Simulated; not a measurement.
# Ta2As2, r2SCAN with spin-orbit coupling: a self-consistent calculation at fixed positions

Program: an electronic-structure code (development build), plane waves with its own PAW datasets. The cell is a known structure type with other elements put in, at an estimated volume. It was generated, and needn't be a real material.

## Input

Lengths are in Å, energies in eV and positions fractional. Keys for the starting density, mixing and convergence are left out.

```yaml
crystal:
  lattice:
    - [0.0, 3.477492, 0.0]
    - [3.477492, 0.0, 0.0]
    - [1.738746, 1.738746, -5.947242]
  atoms:
    - { symbol: Ta, position: [0.0, 0.0, 0.0] }
    - { symbol: Ta, position: [0.75, 0.25, 0.5] }
    - { symbol: As, position: [0.5, 0.5, 0.0] }
    - { symbol: As, position: [0.25, 0.75, 0.5] }
kpoints:
  mp_grid: { grid: [5, 5, 3], shift: [0.0, 0.0, 0.5] }
magnetization:
  noncollinear: true
  spin_orbit: true
scf:
  occupations: { method: fermi_dirac }
hamiltonian:
  pseudopotentials: { kind: paw_fr }
  xc: r2scan
basis:
  ecutwfc: 500
```

## Result

- Free energy: -29563.2623 eV per cell, -7390.8156 eV per atom (its zero depends on the PAW datasets)
- Energy extrapolated to zero smearing: -29563.2260 eV per cell
- Valence electrons: 56
- k-points at the start of the run: 24
- Spin: spinor wavefunctions, with every site's spin moment under 0.01 μB

Electrons near each atom are the smooth valence density's integral over a sphere (radii in Å: Ta 1.40, As 1.40). The spheres may overlap, only waves up to 11 Å⁻¹ are summed, and the values aren't ionic charges.

| Atom | Electrons |
|---|---|
| Ta 1 | 11.34 |
| Ta 2 | 11.34 |
| As 3 | 14.63 |
| As 4 | 14.63 |

Long-wave Fourier components of the smooth valence density, as its integral over the cell times exp(-iG·r), in electrons:

| h k l | d, Å | Re | Im |
|---|---|---|---|
| 0 1 0 | 3.338 | -3.37 | 3.37 |
| 0 1 1 | 3.338 | -3.37 | -3.37 |
| 1 0 0 | 3.338 | -3.37 | -3.37 |
| 1 0 1 | 3.338 | -3.37 | 3.37 |
| 0 0 2 | 2.974 | 33.0 | 0.00 |
| 0 1 2 | 2.614 | -3.69 | 3.69 |
| 0 1 -1 | 2.614 | -3.69 | -3.69 |
| 1 0 2 | 2.614 | -3.69 | -3.69 |
| 1 0 -1 | 2.614 | -3.69 | 3.69 |
| 1 1 0 | 2.272 | 24.9 | 0.00 |
| 1 -1 1 | 2.272 | 24.9 | 0.00 |
| 1 -1 -1 | 2.272 | 24.9 | 0.00 |
| 1 1 2 | 2.272 | 24.9 | 0.00 |
| 0 1 3 | 1.963 | -3.72 | -3.72 |

This state isn't known to be the ground state.
